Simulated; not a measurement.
# SnHgK2Se4, PBE: a self-consistent calculation at fixed positions

Program: an electronic-structure code (development build), plane waves with its own PAW datasets. The cell matches entry 1535475 of the Crystallography Open Database, at 1.012 times its volume per atom.

## Input

Lengths are in Å, energies in eV and positions fractional. Keys for the starting density, mixing and convergence are left out.

```yaml
crystal:
  lattice:
    - [-4.049894, 4.049894, 3.488497]
    - [4.049894, -4.049894, 3.488497]
    - [4.049894, 4.049894, -3.488497]
  atoms:
    - { symbol: Sn, position: [0.5, 0.5, 0.0] }
    - { symbol: Hg, position: [0.0, 0.0, 0.0] }
    - { symbol: K, position: [0.5, 0.0, 0.5] }
    - { symbol: K, position: [0.0, 0.5, 0.5] }
    - { symbol: Se, position: [0.5641, 0.5641, 0.6556] }
    - { symbol: Se, position: [0.4359, 0.0915, 0.0] }
    - { symbol: Se, position: [0.9085, 0.9085, 0.3444] }
    - { symbol: Se, position: [0.0915, 0.4359, 0.0] }
kpoints:
  mp_grid: { grid: [4, 4, 3], shift: [0.5, 0.5, 0.0] }
magnetization:
  spin_polarized: false
scf:
  occupations: { method: fermi_dirac }
  lower_state_search: "off"
hamiltonian:
  pseudopotentials: { kind: paw }
  xc: pbe
basis:
  ecutwfc: 420
```

## Result

- Free energy: -44795.2874 eV per cell, -5599.4109 eV per atom (its zero depends on the PAW datasets)
- Energy extrapolated to zero smearing: -44795.2874 eV per cell
- Valence electrons: 116
- k-points at the start of the run: 16
- Spin: not polarised

Electrons near each atom are the smooth valence density's integral over a sphere (radii in Å: Sn 1.40, Hg 1.40, K 1.40, Se 1.40). The spheres may overlap, only waves up to 11 Å⁻¹ are summed, and the values aren't ionic charges.

| Atom | Electrons |
|---|---|
| Sn 1 | 12.28 |
| Hg 2 | 18.58 |
| K 3 | 7.82 |
| K 4 | 7.82 |
| Se 5 | 14.99 |
| Se 6 | 14.99 |
| Se 7 | 14.99 |
| Se 8 | 14.99 |

Long-wave Fourier components of the smooth valence density, as its integral over the cell times exp(-iG·r), in electrons:

| h k l | d, Å | Re | Im |
|---|---|---|---|
| 0 0 1 | 5.727 | 26.8 | 0.00 |
| 1 -1 0 | 5.727 | 26.8 | 0.00 |
| 0 1 0 | 5.286 | 3.38 | 0.00 |
| 0 1 -1 | 5.286 | 3.38 | 0.00 |
| 1 0 0 | 5.286 | 3.38 | 0.00 |
| 1 0 -1 | 5.286 | 3.38 | 0.00 |
| 1 -1 1 | 4.050 | 9.08 | 0.00 |
| 1 -1 -1 | 4.050 | 9.08 | 0.00 |
| 1 1 -1 | 3.489 | -12.8 | 0.00 |
| 2 -1 0 | 3.215 | 5.67 | 33.2 |
| 0 1 1 | 3.215 | 5.67 | -33.2 |
| 0 1 -2 | 3.215 | 5.67 | -33.2 |
| 1 0 1 | 3.215 | 5.67 | -33.2 |
| 1 0 -2 | 3.215 | 5.67 | -33.2 |

This state isn't known to be the ground state.
